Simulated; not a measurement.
# BRu2Ge2, a composed functional: a self-consistent calculation at fixed positions

Program: an electronic-structure code (development build), plane waves with its own PAW datasets. The cell is a known structure type with other elements put in, at an estimated volume. It was generated, and needn't be a real material.

## Input

Lengths are in Å, energies in eV and positions fractional. Keys for the starting density, mixing and convergence are left out.

```yaml
crystal:
  lattice:
    - [0.0, 3.869154, 0.0]
    - [3.869154, 0.0, 0.0]
    - [1.934577, 1.934577, -4.504245]
  atoms:
    - { symbol: B, position: [0.0, 0.0, 0.0] }
    - { symbol: Ru, position: [0.75, 0.25, 0.5] }
    - { symbol: Ru, position: [0.25, 0.75, 0.5] }
    - { symbol: Ge, position: [0.371, 0.371, 0.258] }
    - { symbol: Ge, position: [0.629, 0.629, 0.742] }
kpoints:
  mp_grid: { grid: [3, 3, 3], shift: [0, 0, 0] }
magnetization:
  spin_polarized: false
scf:
  occupations: { method: fermi_dirac }
hamiltonian:
  pseudopotentials: { kind: paw }
  xc: { preset: r2scan0, exx: 0.16 }
basis:
  ecutwfc: 500
```

## Result

The hybrid ran on the mesh above. Its free energy and density were then corrected to a 5×5×4 mesh, by adding the change that an r2SCAN run showed between the two meshes.

- Free energy: -20533.5463 eV per cell, -4106.7093 eV per atom (its zero depends on the PAW datasets)
- Valence electrons: 63
- k-points at the start of the run: 6
- Spin: not polarised

Electrons near each atom are the smooth valence density's integral over a sphere (radii in Å: B 1.15, Ru 1.40, Ge 1.40). The spheres may overlap, only waves up to 11 Å⁻¹ are summed, and the values aren't ionic charges.

| Atom | Electrons |
|---|---|
| B 1 | 2.03 |
| Ru 2 | 16.02 |
| Ru 3 | 16.02 |
| Ge 4 | 14.32 |
| Ge 5 | 14.32 |

Long-wave Fourier components of the smooth valence density, as its integral over the cell times exp(-iG·r), in electrons:

| h k l | d, Å | Re | Im |
|---|---|---|---|
| 0 0 1 | 4.504 | -24.6 | 0.00 |
| 0 1 0 | 3.555 | -13.0 | 0.00 |
| 0 1 1 | 3.555 | -13.0 | 0.00 |
| 1 0 0 | 3.555 | -13.0 | 0.00 |
| 1 0 1 | 3.555 | -13.0 | 0.00 |
| 1 1 1 | 2.736 | 1.52 | 0.00 |
| 1 -1 0 | 2.736 | 1.53 | 0.00 |
| 0 1 2 | 2.372 | 13.4 | 0.00 |
| 0 1 -1 | 2.372 | 13.4 | 0.00 |
| 1 0 2 | 2.372 | 13.4 | 0.00 |
| 1 0 -1 | 2.372 | 13.4 | 0.00 |
| 1 1 0 | 2.338 | 14.5 | 0.00 |
| 1 1 2 | 2.338 | 14.5 | 0.00 |
| 1 -1 1 | 2.338 | 14.5 | 0.00 |

This state isn't known to be the ground state.
